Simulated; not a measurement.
# O6Pd2Sr4, PBE: a self-consistent calculation at fixed positions

Program: an electronic-structure code (development build), plane waves with its own PAW datasets. The cell is strained, with displaced atoms. It was generated, and needn't be a real material.

## Input

Lengths are in Å, energies in eV and positions fractional. Keys for the starting density, mixing and convergence are left out.

```yaml
crystal:
  lattice:
    - [-1.998126, 1.76934, 6.443152]
    - [3.99146, 0.000711, -0.001682]
    - [0.001263, 7.097324, -0.005108]
  atoms:
    - { symbol: O, position: [0.045065, 0.5333, 0.987559] }
    - { symbol: O, position: [0.985735, 0.464354, 0.51082] }
    - { symbol: Pd, position: [0.000109, 0.011285, 0.025225] }
    - { symbol: Pd, position: [0.016098, 0.98269, 0.500296] }
    - { symbol: O, position: [0.296012, 0.146748, 0.93683] }
    - { symbol: O, position: [0.310302, 0.121045, 0.440292] }
    - { symbol: O, position: [0.66438, 0.819727, 0.549467] }
    - { symbol: O, position: [0.686505, 0.847889, 0.064442] }
    - { symbol: Sr, position: [0.702383, 0.342067, 0.339002] }
    - { symbol: Sr, position: [0.68803, 0.337512, 0.82608] }
    - { symbol: Sr, position: [0.293851, 0.688518, 0.171149] }
    - { symbol: Sr, position: [0.29548, 0.662807, 0.677226] }
kpoints:
  mp_grid: { grid: [3, 5, 3], shift: [0.0, 0.5, 0.0] }
magnetization:
  spin_polarized: false
scf:
  occupations: { method: fermi_dirac }
  lower_state_search: "off"
hamiltonian:
  pseudopotentials: { kind: paw }
  xc: pbe
basis:
  ecutwfc: 420
```

## Result

- Free energy: -31535.8706 eV per cell, -2627.9892 eV per atom (its zero depends on the PAW datasets)
- Energy extrapolated to zero smearing: -31535.8670 eV per cell
- Valence electrons: 112
- k-points at the start of the run: 23
- Spin: not polarised

Electrons near each atom are the smooth valence density's integral over a sphere (radii in Å: O 0.95, Pd 1.40, Sr 1.40). The spheres may overlap, only waves up to 11 Å⁻¹ are summed, and the values aren't ionic charges.

| Atom | Electrons |
|---|---|
| O 1 | 5.70 |
| O 2 | 5.70 |
| Pd 3 | 17.78 |
| Pd 4 | 17.70 |
| O 5 | 5.69 |
| O 6 | 5.69 |
| O 7 | 5.61 |
| O 8 | 5.62 |
| Sr 9 | 8.15 |
| Sr 10 | 8.08 |
| Sr 11 | 8.19 |
| Sr 12 | 8.20 |

Long-wave Fourier components of the smooth valence density, as the integral over the cell of the density times exp(-iG·r), in electrons:

| h k l | d, Å | Re | Im |
|---|---|---|---|
| 0 0 1 | 6.845 | -0.77 | -1.65 |
| 1 0 0 | 6.444 | 24.5 | -3.67 |
| 1 0 1 | 5.468 | 1.61 | -3.62 |
| 1 0 -1 | 4.174 | -0.14 | 0.72 |
| 1 -1 0 | 3.814 | 11.1 | -2.32 |
| 0 1 0 | 3.812 | 17.2 | 2.32 |
| 0 1 1 | 3.448 | 1.32 | -4.70 |
| 1 -1 1 | 3.447 | 0.75 | 1.96 |
| 0 0 2 | 3.423 | 36.8 | -3.05 |
| 1 0 2 | 3.420 | 27.0 | -5.32 |
| 2 0 1 | 3.267 | -0.69 | -1.43 |
| 1 -1 -1 | 3.227 | 0.72 | 5.44 |
| 0 1 -1 | 3.224 | -0.38 | 3.37 |
| 2 0 0 | 3.222 | 3.33 | -6.87 |

This state isn't known to be the ground state.
